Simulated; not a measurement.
# KO2Yb, a composed functional: a self-consistent calculation at fixed positions

Program: an electronic-structure code (development build), plane waves with its own PAW datasets. The cell is a known structure type with other elements put in, at an estimated volume. It was generated, and needn't be a real material.

## Input

Lengths are in Å, energies in eV and positions fractional. Keys for the starting density, mixing and convergence are left out.

```yaml
crystal:
  lattice:
    - [3.380377, 0.0, 0.0]
    - [-1.690189, 2.927495, 0.0]
    - [0.0, -1.95166, 6.103729]
  atoms:
    - { symbol: K, position: [0.0, 0.0, 0.0] }
    - { symbol: O, position: [0.24, 0.48, 0.72] }
    - { symbol: O, position: [0.76, 0.52, 0.28] }
    - { symbol: Yb, position: [0.5, 0.0, 0.5], spin: 1.0 }
kpoints:
  mp_grid: { grid: [6, 6, 3], shift: [0, 0, 0] }
magnetization:
  spin_polarized: true
scf:
  occupations: { method: fermi_dirac }
hamiltonian:
  pseudopotentials: { kind: paw }
  xc:
    exchange: pbe
    correlation: pbe
    exx: { coeff: 0.236, omega: 0.285 }
basis:
  ecutwfc: 420
```

## Result

- Free energy: -16471.6962 eV per cell, -4117.9240 eV per atom (its zero depends on the PAW datasets)
- Energy extrapolated to zero smearing: -16471.6962 eV per cell
- Valence electrons: 45
- k-points at the start of the run: 34
- Spin: collinear
- Total spin moment of the cell: about 1.0 μB

Electrons near each atom are the smooth valence density's integral over a sphere (radii in Å: K 1.40, O 0.95, Yb 1.40). The spheres may overlap, only waves up to 11 Å⁻¹ are summed, and the values aren't ionic charges. The spin moments are the program's own, from other spheres that don't overlap.

| Atom | Electrons | Spin moment, μB |
|---|---|---|
| K 1 | 7.99 | 0.00 |
| O 2 | 5.68 | 0.01 |
| O 3 | 5.68 | 0.01 |
| Yb 4 | 21.90 | 0.98 |

Long-wave Fourier components of the smooth valence density, as its integral over the cell times exp(-iG·r), in electrons:

| h k l | d, Å | Re | Im |
|---|---|---|---|
| 0 0 1 | 6.104 | -15.8 | 0.00 |
| 0 0 2 | 3.052 | 12.9 | 0.00 |
| 0 1 -1 | 2.891 | -10.4 | 0.00 |
| 1 0 0 | 2.891 | -10.4 | 0.00 |
| 1 -1 0 | 2.891 | -10.4 | 0.00 |
| 1 0 -1 | 2.788 | 11.6 | 0.00 |
| 0 1 0 | 2.788 | 11.6 | 0.00 |
| 1 -1 1 | 2.788 | 11.6 | 0.00 |
| 1 0 1 | 2.466 | 26.0 | 0.00 |
| 1 -1 -1 | 2.466 | 26.0 | 0.00 |
| 0 1 -2 | 2.466 | 26.0 | 0.00 |
| 1 0 -2 | 2.287 | -7.45 | 0.00 |
| 1 -1 2 | 2.287 | -7.45 | 0.00 |
| 0 1 1 | 2.287 | -7.45 | 0.00 |

This state isn't known to be the ground state.
